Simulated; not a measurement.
# Sm2S2, PBE +U: a self-consistent calculation at fixed positions

Program: an electronic-structure code (development build), plane waves with its own PAW datasets. The cell matches entry 1538686 of the Crystallography Open Database, at 1.019 times its volume per atom.

## Input

Lengths are in Å, energies in eV and positions fractional. Keys for the starting density, mixing and convergence are left out.

```yaml
crystal:
  lattice:
    - [0.0, 2.95855842, 2.95855842]
    - [2.95855842, 0.0, 2.95855842]
    - [5.91711684, 5.91711684, 0.0]
  atoms:
    - { symbol: Sm, position: [0.5, 0.5, 0.25] }
    - { symbol: Sm, position: [0.5, 0.5, 0.75] }
    - { symbol: S, position: [0.0, 0.0, 0.0] }
    - { symbol: S, position: [0.0, 0.0, 0.5] }
kpoints:
  mp_grid: { grid: [5, 5, 3], shift: [0.0, 0.0, 0.5] }
magnetization:
  spin_polarized: true
scf:
  occupations: { method: fermi_dirac, width: 0.0197 }
hamiltonian:
  pseudopotentials: { kind: paw }
  xc: pbe
  hubbard:
    projectors: all-electron-ortho-atomic
    sites: [{ species: Sm, l: f, u_eff: 4.48 }]
basis:
  ecutwfc: 420
```

## Result

- Free energy: -18300.7897 eV per cell, -4575.1974 eV per atom (its zero depends on the PAW datasets)
- Energy extrapolated to zero smearing: -18300.7891 eV per cell
- Valence electrons: 44
- k-points at the start of the run: 24
- Spin: collinear
- Total spin moment of the cell: about 12.0 μB

Electrons near each atom are the smooth valence density's integral over a sphere (radii in Å: Sm 1.40, S 1.32). The spheres may overlap, only waves up to 11 Å⁻¹ are summed, and the values aren't ionic charges. The spin moments are the program's own, from other spheres that don't overlap.

| Atom | Electrons | Spin moment, μB |
|---|---|---|
| Sm 1 | 13.81 | 5.82 |
| Sm 2 | 13.81 | 5.82 |
| S 3 | 5.39 | -0.06 |
| S 4 | 5.39 | -0.06 |

Long-wave Fourier components of the smooth valence density, as its integral over the cell times exp(-iG·r), in electrons:

| h k l | d, Å | Re | Im |
|---|---|---|---|
| 0 0 2 | 3.416 | -13.2 | 0.00 |
| 0 1 0 | 3.416 | -13.2 | 0.00 |
| 1 0 0 | 3.416 | -13.2 | 0.00 |
| 1 1 2 | 3.416 | -13.2 | 0.00 |
| 1 0 2 | 2.959 | 22.8 | 0.00 |
| 0 1 2 | 2.959 | 22.8 | 0.00 |
| 1 1 0 | 2.959 | 22.8 | 0.00 |
| 1 -1 0 | 2.092 | 13.3 | 0.00 |
| 0 1 -2 | 2.092 | 13.3 | 0.00 |
| 1 0 -2 | 2.092 | 13.3 | 0.00 |
| 1 1 4 | 2.092 | 13.3 | 0.00 |
| 1 2 2 | 2.092 | 13.3 | 0.00 |
| 2 1 2 | 2.092 | 13.3 | 0.00 |
| 1 -1 2 | 1.784 | -7.79 | 0.00 |

This state isn't known to be the ground state. An open f shell has many self-consistent states, and a run often ends in a higher one.
